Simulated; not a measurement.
# H4O4Pb4Br4, r2SCAN: a self-consistent calculation at fixed positions

Program: an electronic-structure code (development build), plane waves with its own PAW datasets. The cell is a known structure type with other elements put in, at an estimated volume, with no exact symmetry. It was generated, and needn't be a real material.

## Input

Lengths are in Å, energies in eV and positions fractional. Keys for the starting density, mixing and convergence are left out.

```yaml
crystal:
  lattice:
    - [7.45140312, -0.0355411, -0.11049367]
    - [-0.01965952, 4.06809545, -0.01854747]
    - [-0.14982084, -0.04546633, 10.11621809]
  atoms:
    - { symbol: H, position: [0.300963, 0.250495, 0.382678] }
    - { symbol: H, position: [0.204993, 0.743355, 0.882908] }
    - { symbol: H, position: [0.796391, 0.250806, 0.114765] }
    - { symbol: H, position: [0.704187, 0.745492, 0.618293] }
    - { symbol: O, position: [0.377367, 0.252654, 0.458352] }
    - { symbol: O, position: [0.121024, 0.748595, 0.963473] }
    - { symbol: O, position: [0.878253, 0.256787, 0.037303] }
    - { symbol: O, position: [0.622286, 0.75337, 0.534089] }
    - { symbol: Pb, position: [0.190801, 0.248234, 0.08445] }
    - { symbol: Pb, position: [0.310071, 0.752984, 0.58519] }
    - { symbol: Pb, position: [0.692474, 0.256832, 0.412184] }
    - { symbol: Pb, position: [0.811416, 0.738396, 0.917304] }
    - { symbol: Br, position: [0.055771, 0.753795, 0.323879] }
    - { symbol: Br, position: [0.44711, 0.258287, 0.824308] }
    - { symbol: Br, position: [0.553357, 0.757181, 0.17896] }
    - { symbol: Br, position: [0.946579, 0.247887, 0.679804] }
kpoints:
  mp_grid: { grid: [3, 5, 2], shift: [0.5, 0.0, 0.5] }
magnetization:
  spin_polarized: false
scf:
  occupations: { method: gaussian, width: 0.0651 }
  lower_state_search: "off"
hamiltonian:
  pseudopotentials: { kind: paw }
  xc: r2scan
basis:
  ecutwfc: 500
```

## Result

- Free energy: -61201.0879 eV per cell, -3825.0680 eV per atom (its zero depends on the PAW datasets)
- Energy extrapolated to zero smearing: -61201.0879 eV per cell
- Valence electrons: 112
- k-points at the start of the run: 15
- Spin: not polarised

Electrons near each atom are the smooth valence density's integral over a sphere (radii in Å: H 0.66, O 0.95, Pb 1.40, Br 1.40). The spheres may overlap, only waves up to 11 Å⁻¹ are summed, and the values aren't ionic charges.

| Atom | Electrons |
|---|---|
| H 1 | 1.13 |
| H 2 | 0.87 |
| H 3 | 0.95 |
| H 4 | 0.89 |
| O 5 | 5.87 |
| O 6 | 5.79 |
| O 7 | 5.82 |
| O 8 | 5.78 |
| Pb 9 | 11.81 |
| Pb 10 | 11.79 |
| Pb 11 | 11.80 |
| Pb 12 | 11.82 |
| Br 13 | 6.08 |
| Br 14 | 6.08 |
| Br 15 | 6.08 |
| Br 16 | 6.08 |

Long-wave Fourier components of the smooth valence density, as its integral over the cell times exp(-iG·r), in electrons:

| h k l | d, Å | Re | Im |
|---|---|---|---|
| 0 0 1 | 10.113 | 0.30 | -0.59 |
| 1 0 0 | 7.449 | 0.19 | -0.04 |
| 1 0 -1 | 6.084 | 21.3 | -0.23 |
| 1 0 1 | 5.914 | 21.6 | 0.39 |
| 0 0 2 | 5.056 | 27.7 | 0.77 |
| 1 0 -2 | 4.242 | 18.4 | 0.24 |
| 1 0 2 | 4.127 | -17.4 | -0.24 |
| 0 1 0 | 4.068 | -0.97 | -0.03 |
| 0 1 -1 | 3.786 | 9.49 | 0.17 |
| 0 1 1 | 3.762 | -10.8 | -0.65 |
| 2 0 0 | 3.724 | -15.1 | 0.35 |
| 1 -1 0 | 3.585 | -0.25 | -1.01 |
| 1 1 0 | 3.555 | -0.11 | -1.04 |
| 2 0 -1 | 3.529 | 15.1 | -0.29 |

This state isn't known to be the ground state.
